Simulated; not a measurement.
# O2H2Zn, r2SCAN: a self-consistent calculation at fixed positions

Program: an electronic-structure code (development build), plane waves with its own PAW datasets. The cell is a known structure type with other elements put in, then strained and with its atoms displaced. It was generated, and needn't be a real material.

## Input

Lengths are in Å, energies in eV and positions fractional. Keys for the starting density, mixing and convergence are left out.

```yaml
crystal:
  lattice:
    - [3.374299, 0.018301, -0.040464]
    - [-1.6713, 2.79155, -0.015135]
    - [-0.055369, -0.055881, 4.499258]
  atoms:
    - { symbol: O, position: [0.337343, 0.655774, 0.772509] }
    - { symbol: O, position: [0.668543, 0.339614, 0.240476] }
    - { symbol: H, position: [0.349901, 0.693656, 0.5665] }
    - { symbol: H, position: [0.644492, 0.316602, 0.433055] }
    - { symbol: Zn, position: [0.000392, 0.995624, 0.00769] }
kpoints:
  mp_grid: { grid: [6, 6, 4], shift: [0.5, 0.5, 0.5] }
magnetization:
  spin_polarized: false
scf:
  occupations: { method: fermi_dirac }
  lower_state_search: "off"
hamiltonian:
  pseudopotentials: { kind: paw }
  xc: r2scan
basis:
  ecutwfc: 500
```

## Result

- Free energy: -4495.3569 eV per cell, -899.0714 eV per atom (its zero depends on the PAW datasets)
- Energy extrapolated to zero smearing: -4495.3569 eV per cell
- Valence electrons: 26
- k-points at the start of the run: 72
- Spin: not polarised

Electrons near each atom are the smooth valence density's integral over a sphere (radii in Å: O 0.95, H 0.66, Zn 1.40). The spheres may overlap, only waves up to 11 Å⁻¹ are summed, and the values aren't ionic charges.

| Atom | Electrons |
|---|---|
| O 1 | 5.89 |
| O 2 | 5.95 |
| H 3 | 1.14 |
| H 4 | 1.34 |
| Zn 5 | 11.18 |

Long-wave Fourier components of the smooth valence density, as the integral over the cell of the density times exp(-iG·r), in electrons:

| h k l | d, Å | Re | Im |
|---|---|---|---|
| 0 0 1 | 4.497 | 9.72 | -0.52 |
| 1 0 0 | 2.903 | 3.17 | 0.07 |
| 1 -1 0 | 2.876 | 3.78 | -0.16 |
| 0 1 0 | 2.800 | 3.02 | 0.15 |
| 1 0 -1 | 2.477 | 0.57 | 0.17 |
| 1 -1 -1 | 2.432 | 14.7 | 0.21 |
| 1 -1 1 | 2.414 | 0.36 | -0.05 |
| 0 1 -1 | 2.404 | 14.0 | 0.87 |
| 1 0 1 | 2.403 | 14.3 | -0.72 |
| 0 1 1 | 2.351 | 0.70 | 0.04 |
| 0 0 2 | 2.249 | 0.50 | -0.11 |
| 1 0 -2 | 1.807 | 7.86 | 0.67 |
| 1 -1 -2 | 1.778 | 8.43 | 0.54 |
| 0 1 -2 | 1.775 | 8.83 | 1.11 |

This state isn't known to be the ground state.
